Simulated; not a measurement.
# S7SnRb8Mn4, r2SCAN: a self-consistent calculation at fixed positions

Program: an electronic-structure code (development build), plane waves with its own PAW datasets. The cell is a crystal's, with a point defect. It was generated, and needn't be a real material.

## Input

Lengths are in Å, energies in eV and positions fractional. Keys for the starting density, mixing and convergence are left out.

```yaml
crystal:
  lattice:
    - [-3.632187, -6.530301, 10.129576]
    - [6.88869, 0.111882, -0.063773]
    - [3.519403, 6.549387, 3.34729]
  atoms:
    - { symbol: S, position: [0.056564, 0.272756, 0.848528] }
    - { symbol: S, position: [0.559376, 0.275739, 0.37806] }
    - { symbol: S, position: [0.456441, 0.685532, 0.665227] }
    - { symbol: S, position: [0.952874, 0.704536, 0.141378] }
    - { symbol: Sn, position: [0.186875, 0.068258, 0.413533] }
    - { symbol: S, position: [0.681135, 0.08509, 0.892992] }
    - { symbol: S, position: [0.298851, 0.873205, 0.130649] }
    - { symbol: S, position: [0.808422, 0.909886, 0.608187] }
    - { symbol: Rb, position: [0.42869, 0.185059, 0.730527] }
    - { symbol: Rb, position: [0.915738, 0.213356, 0.247838] }
    - { symbol: Rb, position: [0.0643, 0.815973, 0.773604] }
    - { symbol: Rb, position: [0.580607, 0.80388, 0.305801] }
    - { symbol: Rb, position: [0.294011, 0.481468, 0.013028] }
    - { symbol: Rb, position: [0.839656, 0.5008, 0.523901] }
    - { symbol: Rb, position: [0.170978, 0.514098, 0.471787] }
    - { symbol: Rb, position: [0.676822, 0.498214, 0.990085] }
    - { symbol: Mn, position: [0.118591, 0.967934, 0.152059], spin: 4.5 }
    - { symbol: Mn, position: [0.606852, 0.006664, 0.613864], spin: -4.5 }
    - { symbol: Mn, position: [0.37857, 0.959582, 0.385635], spin: -4.5 }
    - { symbol: Mn, position: [0.878324, 0.998629, 0.861814], spin: 4.5 }
kpoints:
  mp_grid: { grid: [2, 3, 3], shift: [0.0, 0.5, 0.5] }
magnetization:
  spin_polarized: true
scf:
  occupations: { method: gaussian, width: 0.0662 }
hamiltonian:
  pseudopotentials: { kind: paw }
  xc: r2scan
basis:
  ecutwfc: 500
```

## Result

- Free energy: -54239.3786 eV per cell, -2711.9689 eV per atom (its zero depends on the PAW datasets)
- Energy extrapolated to zero smearing: -54239.3786 eV per cell
- Valence electrons: 188
- k-points at the start of the run: 10
- Spin: collinear
- Total spin moment of the cell: about -2.0 μB

Electrons near each atom are the smooth valence density's integral over a sphere (radii in Å: S 1.32, Sn 1.40, Rb 1.40, Mn 1.40). The spheres may overlap, only waves up to 11 Å⁻¹ are summed, and the values aren't ionic charges. The spin moments are the program's own, from other spheres that don't overlap.

| Atom | Electrons | Spin moment, μB |
|---|---|---|
| S 1 | 5.35 | -0.01 |
| S 2 | 5.48 | -0.03 |
| S 3 | 5.39 | -0.02 |
| S 4 | 5.43 | 0.00 |
| Sn 5 | 12.46 | -0.21 |
| S 6 | 5.29 | -0.06 |
| S 7 | 5.35 | -0.03 |
| S 8 | 5.37 | -0.06 |
| Rb 9 | 7.49 | 0.00 |
| Rb 10 | 7.50 | 0.00 |
| Rb 11 | 7.50 | -0.04 |
| Rb 12 | 7.48 | -0.01 |
| Rb 13 | 7.49 | -0.02 |
| Rb 14 | 7.47 | -0.01 |
| Rb 15 | 7.52 | -0.03 |
| Rb 16 | 7.47 | -0.01 |
| Mn 17 | 14.21 | 3.85 |
| Mn 18 | 14.32 | -3.84 |
| Mn 19 | 14.05 | 3.98 |
| Mn 20 | 14.02 | -4.13 |

Long-wave Fourier components of the smooth valence density, as its integral over the cell times exp(-iG·r), in electrons:

| h k l | d, Å | Re | Im |
|---|---|---|---|
| 1 0 0 | 11.942 | 4.92 | -7.33 |
| 0 0 1 | 7.289 | -13.3 | -3.35 |
| 1 0 -1 | 6.486 | 49.7 | 9.47 |
| 1 -1 -1 | 6.164 | 45.2 | -1.37 |
| 0 1 0 | 6.002 | 52.5 | 3.28 |
| 1 0 1 | 5.987 | -4.01 | 1.70 |
| 1 -1 0 | 5.971 | -2.34 | -5.31 |
| 2 0 0 | 5.971 | 0.99 | -8.01 |
| 0 1 1 | 5.967 | -6.60 | -0.34 |
| 2 -1 -1 | 5.092 | 7.14 | 1.21 |
| 1 1 0 | 4.909 | 2.91 | -5.47 |
| 2 -1 0 | 4.859 | 7.27 | -7.37 |
| 2 0 -1 | 4.837 | 5.26 | -3.69 |
| 1 1 1 | 4.774 | -7.42 | 6.75 |

This state isn't known to be the ground state.
